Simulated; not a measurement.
# Cd4Te6Pb2, a composed functional: a self-consistent calculation at fixed positions

Program: an electronic-structure code (development build), plane waves with its own PAW datasets. The cell is a known structure type with other elements put in, then strained and with its atoms displaced. It was generated, and needn't be a real material.

## Input

Lengths are in Å, energies in eV and positions fractional. Keys for the starting density, mixing and convergence are left out.

```yaml
crystal:
  lattice:
    - [4.553571, 5.136254, -0.014704]
    - [4.575152, -5.155313, 0.01435]
    - [1.41707, 0.020096, -8.158385]
  atoms:
    - { symbol: Cd, position: [0.178376, 0.871239, 0.013326] }
    - { symbol: Cd, position: [0.897464, 0.146798, 0.513842] }
    - { symbol: Cd, position: [0.696812, 0.348727, 0.926009] }
    - { symbol: Cd, position: [0.355818, 0.629774, 0.44328] }
    - { symbol: Te, position: [0.178254, 0.112988, 0.668862] }
    - { symbol: Te, position: [0.10552, 0.177607, 0.192579] }
    - { symbol: Te, position: [0.056231, 0.4554, 0.963369] }
    - { symbol: Te, position: [0.441722, 0.066852, 0.455229] }
    - { symbol: Te, position: [0.47392, 0.277064, 0.233708] }
    - { symbol: Te, position: [0.313951, 0.435107, 0.739442] }
    - { symbol: Pb, position: [0.572983, 0.87873, 0.930901] }
    - { symbol: Pb, position: [0.882075, 0.656137, 0.44483] }
kpoints:
  mp_grid: { grid: [3, 3, 3], shift: [0.0, 0.0, 0.0] }
magnetization:
  spin_polarized: false
scf:
  occupations: { method: fermi_dirac }
  lower_state_search: "off"
hamiltonian:
  pseudopotentials: { kind: paw }
  xc: { exchange: { rpw86: 0.79, rpbe: 0.21 }, correlation: lda }
basis:
  ecutwfc: 420
```

## Result

- Free energy: -100014.6979 eV per cell, -8334.5582 eV per atom (its zero depends on the PAW datasets)
- Energy extrapolated to zero smearing: -100014.5574 eV per cell
- Valence electrons: 204
- k-points at the start of the run: 14
- Spin: not polarised

Electrons near each atom are the smooth valence density's integral over a sphere (radii in Å: Cd 1.40, Te 1.40, Pb 1.40). The spheres may overlap, only waves up to 11 Å⁻¹ are summed, and the values aren't ionic charges.

| Atom | Electrons |
|---|---|
| Cd 1 | 18.82 |
| Cd 2 | 18.88 |
| Cd 3 | 18.84 |
| Cd 4 | 18.79 |
| Te 5 | 14.59 |
| Te 6 | 14.35 |
| Te 7 | 14.47 |
| Te 8 | 14.75 |
| Te 9 | 14.67 |
| Te 10 | 14.52 |
| Pb 11 | 12.01 |
| Pb 12 | 11.92 |

Long-wave Fourier components of the smooth valence density, as its integral over the cell times exp(-iG·r), in electrons:

| h k l | d, Å | Re | Im |
|---|---|---|---|
| 0 0 1 | 8.158 | -2.49 | 1.34 |
| 0 1 0 | 6.789 | 3.41 | -35.4 |
| 1 0 0 | 6.755 | 1.24 | -35.5 |
| 1 0 1 | 5.578 | 4.00 | 6.53 |
| 0 1 1 | 5.574 | -8.34 | -7.01 |
| 1 -1 0 | 5.146 | -3.04 | -0.76 |
| 0 1 -1 | 4.924 | -10.1 | 8.23 |
| 1 0 -1 | 4.895 | 6.93 | -1.53 |
| 1 1 0 | 4.497 | 14.0 | -11.1 |
| 1 -1 1 | 4.363 | -32.5 | -23.2 |
| 1 -1 -1 | 4.341 | -6.52 | -22.3 |
| 1 1 1 | 4.258 | 3.16 | -7.96 |
| 0 0 2 | 4.079 | 49.0 | 21.3 |
| 1 0 2 | 3.716 | -7.45 | -5.64 |

This state isn't known to be the ground state.
